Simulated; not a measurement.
# F8TaRb3, PBE: a self-consistent calculation at fixed positions

Program: an electronic-structure code (development build), plane waves with its own PAW datasets. The cell is a known structure type with other elements put in, then strained and with its atoms displaced. It was generated, and needn't be a real material.

## Input

Lengths are in Å, energies in eV and positions fractional. Keys for the starting density, mixing and convergence are left out.

```yaml
crystal:
  lattice:
    - [-3.689946, 3.843792, 4.416817]
    - [3.578706, -3.54659, 4.059493]
    - [3.551936, 3.40858, -4.156811]
  atoms:
    - { symbol: F, position: [0.335332, 0.345584, 0.274965] }
    - { symbol: F, position: [0.669034, 0.945212, 0.998703] }
    - { symbol: F, position: [0.064275, 0.064877, 0.727029] }
    - { symbol: F, position: [0.935808, 0.654856, 0.004646] }
    - { symbol: Ta, position: [0.994615, 0.990168, 0.00339] }
    - { symbol: Rb, position: [0.499522, 0.499921, 0.002092] }
    - { symbol: F, position: [0.272311, 0.256489, 0.42379] }
    - { symbol: F, position: [0.726366, 0.147398, 0.990604] }
    - { symbol: F, position: [0.837919, 0.842512, 0.566037] }
    - { symbol: F, position: [0.16279, 0.734515, 0.002747] }
    - { symbol: Rb, position: [0.748395, 0.240935, 0.492521] }
    - { symbol: Rb, position: [0.249304, 0.74841, 0.499701] }
kpoints:
  mp_grid: { grid: [3, 4, 4], shift: [0.5, 0.5, 0.0] }
magnetization:
  spin_polarized: false
scf:
  occupations: { method: gaussian, width: 0.2614 }
  lower_state_search: "off"
hamiltonian:
  pseudopotentials: { kind: paw }
  xc: pbe
basis:
  ecutwfc: 420
```

## Result

- Free energy: -26184.5362 eV per cell, -2182.0447 eV per atom (its zero depends on the PAW datasets)
- Energy extrapolated to zero smearing: -26184.3511 eV per cell
- Valence electrons: 96
- k-points at the start of the run: 24
- Spin: not polarised

Electrons near each atom are the smooth valence density's integral over a sphere (radii in Å: F 0.96, Ta 1.40, Rb 1.40). The spheres may overlap, only waves up to 11 Å⁻¹ are summed, and the values aren't ionic charges.

| Atom | Electrons |
|---|---|
| F 1 | 6.86 |
| F 2 | 7.06 |
| F 3 | 6.84 |
| F 4 | 6.81 |
| Ta 5 | 10.94 |
| Rb 6 | 7.49 |
| F 7 | 6.85 |
| F 8 | 7.03 |
| F 9 | 6.83 |
| F 10 | 6.80 |
| Rb 11 | 7.46 |
| Rb 12 | 7.47 |

Long-wave Fourier components of the smooth valence density, as its integral over the cell times exp(-iG·r), in electrons:

| h k l | d, Å | Re | Im |
|---|---|---|---|
| 1 0 0 | 5.699 | 13.8 | 0.16 |
| 1 0 -1 | 5.517 | 14.2 | 0.51 |
| 0 1 0 | 5.384 | 14.6 | 0.61 |
| 0 1 -1 | 5.317 | 12.6 | 0.17 |
| 1 -1 0 | 5.173 | 15.5 | 0.18 |
| 0 0 1 | 4.985 | 15.3 | -0.85 |
| 1 1 -1 | 4.229 | 1.77 | 1.25 |
| 1 -1 1 | 3.618 | -2.39 | -0.58 |
| 1 -1 -1 | 3.562 | -1.87 | 0.37 |
| 2 0 -1 | 3.389 | 13.7 | -20.6 |
| 1 1 0 | 3.275 | 13.9 | 22.2 |
| 1 1 -2 | 3.177 | 13.4 | 21.8 |
| 0 2 -1 | 3.170 | 14.6 | -19.3 |
| 2 -1 0 | 3.134 | -3.44 | -18.7 |

This state isn't known to be the ground state.
